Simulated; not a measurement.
# Cs2In2Te4, PBE: a self-consistent calculation at fixed positions

Program: an electronic-structure code (development build), plane waves with its own PAW datasets. The cell is a known structure type with other elements put in, at an estimated volume. It was generated, and needn't be a real material.

## Input

Lengths are in Å, energies in eV and positions fractional. Keys for the starting density, mixing and convergence are left out.

```yaml
crystal:
  lattice:
    - [-4.355905, 4.355905, 3.704393]
    - [4.355905, -4.355905, 3.704393]
    - [4.355905, 4.355905, -3.704393]
  atoms:
    - { symbol: Cs, position: [0.25, 0.25, 0.0] }
    - { symbol: Cs, position: [0.75, 0.75, 0.0] }
    - { symbol: In, position: [0.75, 0.25, 0.5] }
    - { symbol: In, position: [0.25, 0.75, 0.5] }
    - { symbol: Te, position: [0.17544, 0.32456, 0.5] }
    - { symbol: Te, position: [0.32456, 0.82456, 0.14912] }
    - { symbol: Te, position: [0.82456, 0.67544, 0.5] }
    - { symbol: Te, position: [0.67544, 0.17544, 0.85088] }
kpoints:
  mp_grid: { grid: [3, 3, 3], shift: [0.5, 0.5, 0.5] }
magnetization:
  spin_polarized: false
scf:
  occupations: { method: fermi_dirac, width: 0.0947 }
  lower_state_search: "off"
hamiltonian:
  pseudopotentials: { kind: paw }
  xc: pbe
basis:
  ecutwfc: 420
```

## Result

- Free energy: -50462.4055 eV per cell, -6307.8007 eV per atom (its zero depends on the PAW datasets)
- Energy extrapolated to zero smearing: -50462.4051 eV per cell
- Valence electrons: 108
- k-points at the start of the run: 6
- Spin: not polarised

Electrons near each atom are the smooth valence density's integral over a sphere (radii in Å: Cs 1.40, In 1.40, Te 1.40). The spheres may overlap, only waves up to 11 Å⁻¹ are summed, and the values aren't ionic charges.

| Atom | Electrons |
|---|---|
| Cs 1 | 6.72 |
| Cs 2 | 6.72 |
| In 3 | 11.41 |
| In 4 | 11.41 |
| Te 5 | 14.14 |
| Te 6 | 14.14 |
| Te 7 | 14.14 |
| Te 8 | 14.14 |

Long-wave Fourier components of the smooth valence density, as the integral over the cell of the density times exp(-iG·r), in electrons:

| h k l | d, Å | Re | Im |
|---|---|---|---|
| 0 0 1 | 6.160 | -20.1 | 0.00 |
| 1 -1 0 | 6.160 | -20.1 | 0.00 |
| 1 -1 1 | 4.356 | 0.85 | 0.00 |
| 1 -1 -1 | 4.356 | 0.85 | 0.00 |
| 1 1 -1 | 3.704 | 18.5 | 0.00 |
| 0 1 1 | 3.448 | 30.3 | 0.00 |
| 0 1 -2 | 3.448 | -30.3 | 0.00 |
| 1 0 1 | 3.448 | -30.3 | 0.00 |
| 1 0 -2 | 3.448 | 30.3 | 0.00 |
| 1 -2 0 | 3.448 | -30.3 | 0.00 |
| 1 -2 1 | 3.448 | 30.3 | 0.00 |
| 2 -1 0 | 3.448 | 30.3 | 0.00 |
| 2 -1 -1 | 3.448 | -30.3 | 0.00 |
| 0 2 -1 | 3.175 | 1.06 | 0.00 |

This state isn't known to be the ground state.
